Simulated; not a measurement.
# Ta4S8Al, r2SCAN: a self-consistent calculation at fixed positions

Program: an electronic-structure code (development build), plane waves with its own PAW datasets. The cell is a known structure type with other elements put in, at an estimated volume, with no exact symmetry. It was generated, and needn't be a real material.

## Input

Lengths are in Å, energies in eV and positions fractional. Keys for the starting density, mixing and convergence are left out.

```yaml
crystal:
  lattice:
    - [6.70875582, 0.05821553, 0.12421475]
    - [3.36698258, 6.18682218, -0.19058359]
    - [3.43501531, 1.82810249, 5.79065577]
  atoms:
    - { symbol: Ta, position: [0.402949, 0.406334, 0.393809] }
    - { symbol: S, position: [0.637877, 0.638169, 0.61967] }
    - { symbol: S, position: [0.640142, 0.637282, 0.097731] }
    - { symbol: S, position: [0.081415, 0.655173, 0.65506] }
    - { symbol: S, position: [0.635839, 0.111255, 0.638352] }
    - { symbol: Al, position: [0.998372, 0.985739, 0.009924] }
    - { symbol: S, position: [0.138185, 0.146642, 0.597392] }
    - { symbol: S, position: [0.601817, 0.146174, 0.144042] }
    - { symbol: S, position: [0.155958, 0.599734, 0.138231] }
    - { symbol: S, position: [0.134977, 0.136553, 0.134269] }
    - { symbol: Ta, position: [0.404737, 0.395361, 0.812841] }
    - { symbol: Ta, position: [0.824295, 0.401201, 0.399508] }
    - { symbol: Ta, position: [0.409709, 0.810479, 0.397923] }
kpoints:
  mp_grid: { grid: [4, 3, 3], shift: [0.5, 0.5, 0.5] }
magnetization:
  spin_polarized: false
scf:
  occupations: { method: fermi_dirac }
  lower_state_search: "off"
hamiltonian:
  pseudopotentials: { kind: paw }
  xc: r2scan
basis:
  ecutwfc: 500
```

## Result

- Free energy: -47578.7140 eV per cell, -3659.9011 eV per atom (its zero depends on the PAW datasets)
- Energy extrapolated to zero smearing: -47578.6434 eV per cell
- Valence electrons: 103
- k-points at the start of the run: 18
- Spin: not polarised

Electrons near each atom are the smooth valence density's integral over a sphere (radii in Å: Ta 1.40, S 1.32, Al 1.40). The spheres may overlap, only waves up to 11 Å⁻¹ are summed, and the values aren't ionic charges.

| Atom | Electrons |
|---|---|
| Ta 1 | 11.46 |
| S 2 | 5.84 |
| S 3 | 5.62 |
| S 4 | 5.51 |
| S 5 | 5.65 |
| Al 6 | 2.34 |
| S 7 | 5.51 |
| S 8 | 5.59 |
| S 9 | 5.57 |
| S 10 | 5.52 |
| Ta 11 | 11.46 |
| Ta 12 | 11.57 |
| Ta 13 | 11.46 |

Long-wave Fourier components of the smooth valence density, as its integral over the cell times exp(-iG·r), in electrons:

| h k l | d, Å | Re | Im |
|---|---|---|---|
| 0 1 0 | 5.950 | -20.4 | -8.84 |
| 0 0 1 | 5.795 | -19.5 | -9.50 |
| 1 1 1 | 5.581 | -18.1 | 11.0 |
| 1 0 0 | 5.437 | -19.4 | -7.62 |
| 1 0 1 | 5.018 | 7.79 | -0.65 |
| 1 1 0 | 4.920 | 8.20 | -0.56 |
| 0 1 1 | 4.826 | 8.29 | 0.25 |
| 0 1 -1 | 3.699 | 3.49 | -0.83 |
| 1 2 1 | 3.514 | 3.05 | -1.29 |
| 1 1 2 | 3.482 | 2.67 | -3.76 |
| 1 -1 0 | 3.475 | 3.68 | 0.02 |
| 1 0 -1 | 3.381 | 3.27 | -1.54 |
| 2 1 1 | 3.353 | 2.46 | -1.10 |
| 1 -1 1 | 3.104 | 8.22 | 8.23 |

This state isn't known to be the ground state.
